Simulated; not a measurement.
# Cs2Cl6Re, PBE0: a self-consistent calculation at fixed positions

Program: an electronic-structure code (development build), plane waves with its own PAW datasets. The cell is strained, with displaced atoms. It was generated, and needn't be a real material.

## Input

Lengths are in Å, energies in eV and positions fractional. Keys for the starting density, mixing and convergence are left out.

```yaml
crystal:
  lattice:
    - [0.018574, 5.099249, 5.320989]
    - [5.156388, -0.07981, 5.419372]
    - [4.960361, 5.001605, 0.116218]
  atoms:
    - { symbol: Cs, position: [0.240934, 0.241281, 0.247603] }
    - { symbol: Cs, position: [0.733133, 0.74087, 0.74545] }
    - { symbol: Cl, position: [0.787771, 0.232852, 0.200305] }
    - { symbol: Cl, position: [0.223504, 0.795493, 0.239577] }
    - { symbol: Cl, position: [0.205456, 0.784057, 0.782835] }
    - { symbol: Cl, position: [0.747505, 0.253973, 0.784317] }
    - { symbol: Cl, position: [0.214374, 0.219159, 0.797442] }
    - { symbol: Cl, position: [0.752465, 0.803593, 0.227238] }
    - { symbol: Re, position: [0.978159, 0.987061, 0.016151] }
kpoints:
  mp_grid: { grid: [2, 2, 2], shift: [0, 0, 0] }
magnetization:
  spin_polarized: false
scf:
  occupations: { method: fermi_dirac }
hamiltonian:
  pseudopotentials: { kind: paw }
  xc: pbe0
basis:
  ecutwfc: 420
```

## Result

The hybrid ran on the mesh above. Its free energy and density were then corrected to a 3×3×3 mesh, by adding the change that a PBE run showed between the two meshes.

- Free energy: -28708.4251 eV per cell, -3189.8250 eV per atom (its zero depends on the PAW datasets)
- Valence electrons: 75
- k-points at the start of the run: 8
- Spin: not polarised

Electrons near each atom are the smooth valence density's integral over a sphere (radii in Å: Cs 1.40, Cl 1.28, Re 1.40). The spheres may overlap, only waves up to 11 Å⁻¹ are summed, and the values aren't ionic charges.

| Atom | Electrons |
|---|---|
| Cs 1 | 6.69 |
| Cs 2 | 6.69 |
| Cl 3 | 6.37 |
| Cl 4 | 6.28 |
| Cl 5 | 6.35 |
| Cl 6 | 6.29 |
| Cl 7 | 6.27 |
| Cl 8 | 6.41 |
| Re 9 | 13.94 |

Long-wave Fourier components of the smooth valence density, as the integral over the cell of the density times exp(-iG·r), in electrons:

| h k l | d, Å | Re | Im |
|---|---|---|---|
| 0 1 0 | 6.088 | 19.1 | 0.30 |
| 1 1 1 | 5.957 | 17.7 | 1.18 |
| 1 0 0 | 5.938 | 17.3 | 1.87 |
| 0 0 1 | 5.783 | 19.4 | -1.33 |
| 1 1 0 | 5.309 | 11.8 | -0.49 |
| 1 0 1 | 5.088 | 11.0 | 0.13 |
| 0 1 1 | 5.044 | 11.9 | -5.33 |
| 1 2 1 | 3.735 | 9.98 | 2.40 |
| 2 1 1 | 3.682 | 8.87 | 4.76 |
| 0 1 -1 | 3.665 | 10.1 | 1.77 |
| 1 -1 0 | 3.647 | 10.1 | -0.45 |
| 1 0 -1 | 3.583 | 10.2 | 2.94 |
| 1 1 2 | 3.521 | 9.68 | 1.76 |
| 1 2 0 | 3.218 | 5.66 | 2.50 |

This state isn't known to be the ground state.
